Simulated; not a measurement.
# Zr2Ru4, revPBE with spin-orbit coupling: a self-consistent calculation at fixed positions

Program: an electronic-structure code (development build), plane waves with its own PAW datasets. The cell is a known structure type with other elements put in, at an estimated volume. It was generated, and needn't be a real material.

## Input

Lengths are in Å, energies in eV and positions fractional. Keys for the starting density, mixing and convergence are left out.

```yaml
crystal:
  lattice:
    - [0.0, 3.60547562, 3.60547562]
    - [3.60547562, 0.0, 3.60547562]
    - [3.60547562, 3.60547562, 0.0]
  atoms:
    - { symbol: Zr, position: [0.0, 0.0, 0.0] }
    - { symbol: Zr, position: [0.25, 0.25, 0.25] }
    - { symbol: Ru, position: [0.625, 0.625, 0.625], spin: 2, spin_axis: [0.70711, 0.70711, 0.0] }
    - { symbol: Ru, position: [0.125, 0.625, 0.625], spin: -2, spin_axis: [0.70711, 0.70711, 0.0] }
    - { symbol: Ru, position: [0.625, 0.625, 0.125], spin: 2, spin_axis: [0.70711, 0.70711, 0.0] }
    - { symbol: Ru, position: [0.625, 0.125, 0.625], spin: -2, spin_axis: [0.70711, 0.70711, 0.0] }
kpoints:
  mp_grid: { grid: [4, 4, 4], shift: [0.0, 0.0, 0.0] }
magnetization:
  noncollinear: true
  spin_orbit: true
scf:
  occupations: { method: fermi_dirac }
hamiltonian:
  pseudopotentials: { kind: paw_fr }
  xc: revpbe
basis:
  ecutwfc: 420
```

## Result

- Free energy: -31922.6331 eV per cell, -5320.4388 eV per atom (its zero depends on the PAW datasets)
- Energy extrapolated to zero smearing: -31922.5161 eV per cell
- Valence electrons: 88
- k-points at the start of the run: 18
- Spin: spinor wavefunctions, with every site's spin moment under 0.01 μB

Electrons near each atom are the smooth valence density's integral over a sphere (radii in Å: Zr 1.40, Ru 1.40). The spheres may overlap, only waves up to 11 Å⁻¹ are summed, and the values aren't ionic charges.

| Atom | Electrons |
|---|---|
| Zr 1 | 10.13 |
| Zr 2 | 10.13 |
| Ru 3 | 15.57 |
| Ru 4 | 15.57 |
| Ru 5 | 15.57 |
| Ru 6 | 15.57 |

Long-wave Fourier components of the smooth valence density, as the integral over the cell of the density times exp(-iG·r), in electrons:

| h k l | d, Å | Re | Im |
|---|---|---|---|
| 0 0 1 | 4.163 | -9.14 | 9.14 |
| 0 1 0 | 4.163 | -9.14 | 9.14 |
| 1 0 0 | 4.163 | -9.14 | 9.14 |
| 1 1 1 | 4.163 | -9.14 | -9.14 |
| 0 1 -1 | 2.550 | 9.45 | 0.00 |
| 1 0 -1 | 2.550 | 9.45 | 0.00 |
| 1 1 2 | 2.550 | 9.45 | 0.00 |
| 1 2 1 | 2.550 | 9.45 | 0.00 |
| 1 -1 0 | 2.550 | 9.45 | 0.00 |
| 2 1 1 | 2.550 | 9.45 | 0.00 |
| 0 1 2 | 2.174 | 13.0 | 13.0 |
| 0 2 1 | 2.174 | 13.0 | 13.0 |
| 1 0 2 | 2.174 | 13.0 | 13.0 |
| 1 1 -1 | 2.174 | 13.0 | -13.0 |

This state isn't known to be the ground state.
